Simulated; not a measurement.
# OH2, PBE: a self-consistent calculation at fixed positions

Program: an electronic-structure code (development build), plane waves with its own PAW datasets. The system is an isolated atom, molecule or cluster in a periodic box.

## Input

Lengths are in Å, energies in eV and positions fractional. Keys for the starting density, mixing and convergence are left out.

```yaml
crystal:
  lattice:
    - [10.89824, 0.0, 0.0]
    - [0.0, 11.133225, 0.0]
    - [0.0, 0.0, 11.241228]
  atoms:
    - { symbol: O, position: [0.465399307, 0.52513355, 0.495560489] }
    - { symbol: H, position: [0.469212498, 0.455576283, 0.548800764] }
    - { symbol: H, position: [0.534600693, 0.544423717, 0.451199236] }
kpoints:
  mp_grid: { grid: [1, 1, 1], shift: [0.0, 0.0, 0.0] }
magnetization:
  spin_polarized: false
scf:
  occupations: { method: gaussian, width: 0.0181 }
  lower_state_search: "off"
hamiltonian:
  pseudopotentials: { kind: paw }
  xc: pbe
basis:
  ecutwfc: 420
```

## Result

- Free energy: -599.0674 eV per cell, -199.6891 eV per atom (its zero depends on the PAW datasets)
- Energy extrapolated to zero smearing: -599.0674 eV per cell
- Valence electrons: 8
- k-points at the start of the run: 1
- Spin: not polarised

Electrons near each atom are the smooth valence density's integral over a sphere (radii in Å: O 0.95, H 0.66). The spheres may overlap, only waves up to 11 Å⁻¹ are summed, and the values aren't ionic charges.

| Atom | Electrons |
|---|---|
| O 1 | 5.99 |
| H 2 | 1.01 |
| H 3 | 1.15 |

Long-wave Fourier components of the smooth valence density, as its integral over the cell times exp(-iG·r), in electrons:

| h k l | d, Å | Re | Im |
|---|---|---|---|
| 0 0 1 | 11.241 | -7.71 | -0.18 |
| 0 1 0 | 11.133 | -7.64 | 1.02 |
| 1 0 0 | 10.898 | -7.58 | -1.38 |
| 0 1 1 | 7.910 | 7.46 | -0.81 |
| 0 1 -1 | 7.910 | 7.28 | -1.16 |
| 1 0 1 | 7.825 | 7.32 | 1.51 |
| 1 0 -1 | 7.825 | 7.30 | 1.17 |
| 1 1 0 | 7.788 | 7.40 | 0.36 |
| 1 -1 0 | 7.788 | 7.09 | 2.28 |
| 1 1 1 | 6.402 | -7.24 | -0.52 |
| 1 1 -1 | 6.402 | -7.04 | -0.18 |
| 1 -1 1 | 6.402 | -6.76 | -2.38 |
| 1 -1 -1 | 6.402 | -6.91 | -2.06 |
| 0 0 2 | 5.621 | 6.93 | 0.33 |

This state isn't known to be the ground state.
